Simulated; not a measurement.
# Bi4Pt6S4, r2SCAN: a self-consistent calculation at fixed positions

Program: an electronic-structure code (development build), plane waves with its own PAW datasets. The cell is strained, with displaced atoms. It was generated, and needn't be a real material.

## Input

Lengths are in Å, energies in eV and positions fractional. Keys for the starting density, mixing and convergence are left out.

```yaml
crystal:
  lattice:
    - [-3.998182, 4.246201, 4.066325]
    - [4.165863, -4.17828, 4.166085]
    - [4.083291, 4.263389, -3.998405]
  atoms:
    - { symbol: Bi, position: [0.494733, 0.98891, 0.468748] }
    - { symbol: Bi, position: [0.021153, 0.029645, 0.011297] }
    - { symbol: Bi, position: [0.994695, 0.481835, 0.516337] }
    - { symbol: Bi, position: [0.483915, 0.494047, 0.99568] }
    - { symbol: Pt, position: [0.25191, 0.520914, 0.289652] }
    - { symbol: Pt, position: [0.764336, 0.961973, 0.210204] }
    - { symbol: Pt, position: [0.296778, 0.262323, 0.543236] }
    - { symbol: Pt, position: [0.226801, 0.752227, 0.980205] }
    - { symbol: Pt, position: [0.560137, 0.282867, 0.23047] }
    - { symbol: Pt, position: [0.95235, 0.212357, 0.745617] }
    - { symbol: S, position: [0.953638, 0.500265, 0.997197] }
    - { symbol: S, position: [0.009189, 0.974824, 0.509119] }
    - { symbol: S, position: [0.545443, 0.564829, 0.555982] }
    - { symbol: S, position: [0.49465, 0.996644, 0.944573] }
kpoints:
  mp_grid: { grid: [3, 3, 3], shift: [0.0, 0.0, 0.0] }
magnetization:
  spin_polarized: false
scf:
  occupations: { method: fermi_dirac, width: 0.1453 }
  lower_state_search: "off"
hamiltonian:
  pseudopotentials: { kind: paw }
  xc: r2scan
basis:
  ecutwfc: 500
```

## Result

- Free energy: -128492.1682 eV per cell, -9178.0120 eV per atom (its zero depends on the PAW datasets)
- Energy extrapolated to zero smearing: -128492.0484 eV per cell
- Valence electrons: 192
- k-points at the start of the run: 14
- Spin: not polarised

Electrons near each atom are the smooth valence density's integral over a sphere (radii in Å: Bi 1.40, Pt 1.40, S 1.32). The spheres may overlap, only waves up to 11 Å⁻¹ are summed, and the values aren't ionic charges.

| Atom | Electrons |
|---|---|
| Bi 1 | 12.81 |
| Bi 2 | 12.85 |
| Bi 3 | 12.84 |
| Bi 4 | 12.83 |
| Pt 5 | 17.24 |
| Pt 6 | 17.21 |
| Pt 7 | 17.33 |
| Pt 8 | 17.33 |
| Pt 9 | 17.29 |
| Pt 10 | 17.42 |
| S 11 | 5.70 |
| S 12 | 5.81 |
| S 13 | 5.63 |
| S 14 | 5.77 |

Long-wave Fourier components of the smooth valence density, as its integral over the cell times exp(-iG·r), in electrons:

| h k l | d, Å | Re | Im |
|---|---|---|---|
| 0 0 1 | 5.979 | 2.26 | -22.1 |
| 1 0 0 | 5.961 | -0.68 | -20.7 |
| 0 1 0 | 5.944 | -0.68 | -25.2 |
| 0 1 -1 | 5.868 | 0.20 | 22.5 |
| 1 -1 0 | 5.862 | -0.56 | 25.6 |
| 1 0 -1 | 5.708 | -2.13 | -21.8 |
| 1 -1 1 | 4.254 | 0.96 | -0.96 |
| 1 -1 -1 | 4.121 | 1.67 | -3.57 |
| 1 1 -1 | 4.113 | 3.54 | 1.83 |
| 1 0 1 | 3.502 | 8.52 | 25.2 |
| 0 1 1 | 3.461 | 11.7 | 21.9 |
| 1 1 0 | 3.454 | 12.7 | 23.3 |
| 1 -2 1 | 3.418 | -8.40 | -21.1 |
| 0 1 -2 | 3.416 | 10.7 | 23.4 |

This state isn't known to be the ground state.
